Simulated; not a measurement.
# Ge2Ru2Y, r2SCAN with spin-orbit coupling: a self-consistent calculation at fixed positions

Program: an electronic-structure code (development build), plane waves with its own PAW datasets. The cell is a known structure type with other elements put in, at an estimated volume. It was generated, and needn't be a real material.

## Input

Lengths are in Å, energies in eV and positions fractional. Keys for the starting density, mixing and convergence are left out.

```yaml
crystal:
  lattice:
    - [0.0, 4.258706, 0.0]
    - [4.258706, 0.0, 0.0]
    - [2.129353, 2.129353, -4.966305]
  atoms:
    - { symbol: Ge, position: [0.38, 0.38, 0.24] }
    - { symbol: Ge, position: [0.62, 0.62, 0.76] }
    - { symbol: Ru, position: [0.75, 0.25, 0.5] }
    - { symbol: Ru, position: [0.25, 0.75, 0.5] }
    - { symbol: "Y", position: [0.0, 0.0, 0.0] }
kpoints:
  mp_grid: { grid: [5, 5, 4], shift: [0.0, 0.0, 0.0] }
magnetization:
  noncollinear: true
  spin_orbit: true
scf:
  occupations: { method: fermi_dirac }
hamiltonian:
  pseudopotentials: { kind: paw_fr }
  xc: r2scan
basis:
  ecutwfc: 500
```

## Result

- Free energy: -24227.1798 eV per cell, -4845.4360 eV per atom (its zero depends on the PAW datasets)
- Energy extrapolated to zero smearing: -24227.1327 eV per cell
- Valence electrons: 71
- k-points at the start of the run: 33
- Spin: spinor wavefunctions, with every site's spin moment under 0.01 μB

Electrons near each atom are the smooth valence density's integral over a sphere (radii in Å: Ge 1.40, Ru 1.40, Y 1.40). The spheres may overlap, only waves up to 11 Å⁻¹ are summed, and the values aren't ionic charges.

| Atom | Electrons |
|---|---|
| Ge 1 | 13.45 |
| Ge 2 | 13.45 |
| Ru 3 | 15.30 |
| Ru 4 | 15.30 |
| Y 5 | 8.73 |

Long-wave Fourier components of the smooth valence density, as its integral over the cell times exp(-iG·r), in electrons:

| h k l | d, Å | Re | Im |
|---|---|---|---|
| 0 0 1 | 4.966 | -17.0 | 0.00 |
| 0 1 0 | 3.914 | -9.34 | 0.00 |
| 0 1 1 | 3.914 | -9.34 | 0.00 |
| 1 0 0 | 3.914 | -9.34 | 0.00 |
| 1 0 1 | 3.914 | -9.34 | 0.00 |
| 1 1 1 | 3.011 | 5.19 | 0.00 |
| 1 -1 0 | 3.011 | 5.20 | 0.00 |
| 0 1 2 | 2.614 | 15.7 | 0.00 |
| 0 1 -1 | 2.614 | 15.7 | 0.00 |
| 1 0 2 | 2.614 | 15.7 | 0.00 |
| 1 0 -1 | 2.614 | 15.7 | 0.00 |
| 1 1 0 | 2.575 | 21.9 | 0.00 |
| 1 1 2 | 2.575 | 21.9 | 0.00 |
| 1 -1 1 | 2.575 | 21.9 | 0.00 |

This state isn't known to be the ground state.
